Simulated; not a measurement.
# O6B2Sc2, Hartree-Fock: a self-consistent calculation at fixed positions

Program: an electronic-structure code (development build), plane waves with its own PAW datasets. The cell is strained, with displaced atoms. It was generated, and needn't be a real material.

## Input

Lengths are in Å, energies in eV and positions fractional. Keys for the starting density, mixing and convergence are left out.

```yaml
crystal:
  lattice:
    - [4.742078, 0.060583, -0.054503]
    - [-2.318573, 3.996425, 0.006048]
    - [-2.411948, 1.285714, 5.115445]
  atoms:
    - { symbol: O, position: [0.953371, 0.763443, 0.758668] }
    - { symbol: O, position: [0.242514, 0.424348, 0.76249] }
    - { symbol: O, position: [0.521719, 0.026334, 0.762213] }
    - { symbol: O, position: [0.037704, 0.272453, 0.236504] }
    - { symbol: O, position: [0.710297, 0.549677, 0.240985] }
    - { symbol: O, position: [0.443318, 0.969497, 0.232632] }
    - { symbol: B, position: [0.246582, 0.73708, 0.746691] }
    - { symbol: B, position: [0.754767, 0.249511, 0.257741] }
    - { symbol: Sc, position: [0.006549, 0.019106, 0.994] }
    - { symbol: Sc, position: [0.504723, 0.539863, 0.470247] }
kpoints:
  mp_grid: { grid: [3, 3, 2], shift: [0, 0, 0] }
magnetization:
  spin_polarized: false
scf:
  occupations: { method: fermi_dirac, width: 0.019 }
hamiltonian:
  pseudopotentials: { kind: paw }
  xc: hf
basis:
  ecutwfc: 420
```

## Result

The hybrid ran on the mesh above. Its free energy and density were then corrected to a 5×5×4 mesh, by adding the change that a PBE run showed between the two meshes.

- Free energy: -7908.7555 eV per cell, -790.8756 eV per atom (its zero depends on the PAW datasets)
- Valence electrons: 64
- k-points at the start of the run: 10
- Spin: not polarised

Electrons near each atom are the smooth valence density's integral over a sphere (radii in Å: O 0.95, B 1.15, Sc 1.40). The spheres may overlap, only waves up to 11 Å⁻¹ are summed, and the values aren't ionic charges.

| Atom | Electrons |
|---|---|
| O 1 | 6.00 |
| O 2 | 6.06 |
| O 3 | 6.07 |
| O 4 | 6.09 |
| O 5 | 6.03 |
| O 6 | 6.10 |
| B 7 | 4.99 |
| B 8 | 4.97 |
| Sc 9 | 10.04 |
| Sc 10 | 9.86 |

Long-wave Fourier components of the smooth valence density, as the integral over the cell of the density times exp(-iG·r), in electrons:

| h k l | d, Å | Re | Im |
|---|---|---|---|
| 0 0 1 | 5.094 | 2.65 | -1.13 |
| 1 0 0 | 3.963 | -0.99 | -1.07 |
| 1 -1 -1 | 3.920 | -0.54 | -0.47 |
| 0 1 0 | 3.902 | 0.46 | 0.34 |
| 1 0 -1 | 3.673 | 5.94 | -3.54 |
| 1 -1 0 | 3.550 | 8.10 | 1.84 |
| 0 1 1 | 3.547 | 7.01 | 0.25 |
| 1 -1 -2 | 2.796 | 15.8 | -0.99 |
| 0 1 -1 | 2.785 | 16.8 | -4.73 |
| 1 0 1 | 2.771 | 17.2 | 1.60 |
| 0 0 2 | 2.547 | -15.9 | 2.08 |
| 1 0 -2 | 2.487 | 0.79 | 2.06 |
| 0 1 2 | 2.423 | -0.47 | -0.70 |
| 1 -1 1 | 2.421 | 0.14 | -0.70 |

This state isn't known to be the ground state.
